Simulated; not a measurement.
# Fe2Se6P2, r2SCAN +U: a self-consistent calculation at fixed positions

Program: an electronic-structure code (development build), plane waves with its own PAW datasets. The cell is a known structure type with other elements put in, then strained and with its atoms displaced. It was generated, and needn't be a real material.

## Input

Lengths are in Å, energies in eV and positions fractional. Keys for the starting density, mixing and convergence are left out.

```yaml
crystal:
  lattice:
    - [6.380672, -0.011163, 0.000676]
    - [3.200012, -5.546361, -0.012711]
    - [2.132629, -0.020033, -6.935971]
  atoms:
    - { symbol: Fe, position: [0.316716, 0.334157, 0.007491], spin: 4.0 }
    - { symbol: Fe, position: [0.680022, 0.670137, 0.990586], spin: 4.0 }
    - { symbol: Se, position: [0.759716, 0.980163, 0.778578] }
    - { symbol: Se, position: [0.215325, 0.016061, 0.214851] }
    - { symbol: P, position: [0.077535, 0.00856, 0.836211] }
    - { symbol: P, position: [0.947157, 0.042209, 0.156975] }
    - { symbol: Se, position: [0.418852, 0.656728, 0.750981] }
    - { symbol: Se, position: [0.915835, 0.664705, 0.241544] }
    - { symbol: Se, position: [0.557299, 0.326927, 0.242423] }
    - { symbol: Se, position: [0.071469, 0.345372, 0.740845] }
kpoints:
  mp_grid: { grid: [4, 3, 3], shift: [0.0, 0.5, 0.0] }
magnetization:
  spin_polarized: true
scf:
  occupations: { method: fermi_dirac }
hamiltonian:
  pseudopotentials: { kind: paw }
  xc: r2scan
  hubbard:
    projectors: all-electron-ortho-atomic
    sites: [{ species: Fe, l: d, u_eff: 6.58 }]
    double_counting: amf
basis:
  ecutwfc: 500
```

## Result

- Free energy: -43369.0229 eV per cell, -4336.9023 eV per atom (its zero depends on the PAW datasets)
- Energy extrapolated to zero smearing: -43369.0229 eV per cell
- Valence electrons: 138
- k-points at the start of the run: 19
- Spin: collinear, with every site's spin moment under 0.01 μB

Electrons near each atom are the smooth valence density's integral over a sphere (radii in Å: Fe 1.40, Se 1.40, P 1.39). The spheres may overlap, only waves up to 11 Å⁻¹ are summed, and the values aren't ionic charges.

| Atom | Electrons |
|---|---|
| Fe 1 | 14.95 |
| Fe 2 | 14.93 |
| Se 3 | 15.15 |
| Se 4 | 15.71 |
| P 5 | 5.05 |
| P 6 | 5.86 |
| Se 7 | 15.09 |
| Se 8 | 15.00 |
| Se 9 | 15.14 |
| Se 10 | 15.18 |

Long-wave Fourier components of the smooth valence density, as its integral over the cell times exp(-iG·r), in electrons:

| h k l | d, Å | Re | Im |
|---|---|---|---|
| 0 0 1 | 6.936 | 40.2 | 0.40 |
| 0 1 0 | 5.541 | -8.39 | -0.80 |
| 1 1 0 | 5.348 | -10.7 | 1.36 |
| 1 0 0 | 5.339 | -2.02 | -1.13 |
| 1 1 1 | 4.894 | -7.06 | -0.80 |
| 1 0 1 | 4.873 | -9.36 | -0.87 |
| 0 1 1 | 4.339 | -10.1 | -1.26 |
| 0 1 -1 | 4.319 | -0.01 | 2.03 |
| 1 0 -1 | 3.789 | -6.34 | 0.93 |
| 1 1 -1 | 3.786 | -15.6 | 0.72 |
| 0 0 2 | 3.468 | -46.4 | -4.29 |
| 1 1 2 | 3.332 | -19.9 | -1.95 |
| 1 0 2 | 3.321 | -22.9 | -2.32 |
| 1 2 0 | 3.162 | 27.1 | -1.75 |

A later search on this cell and these settings reached a state 1.4 meV per atom lower, so the state above isn't the ground state.
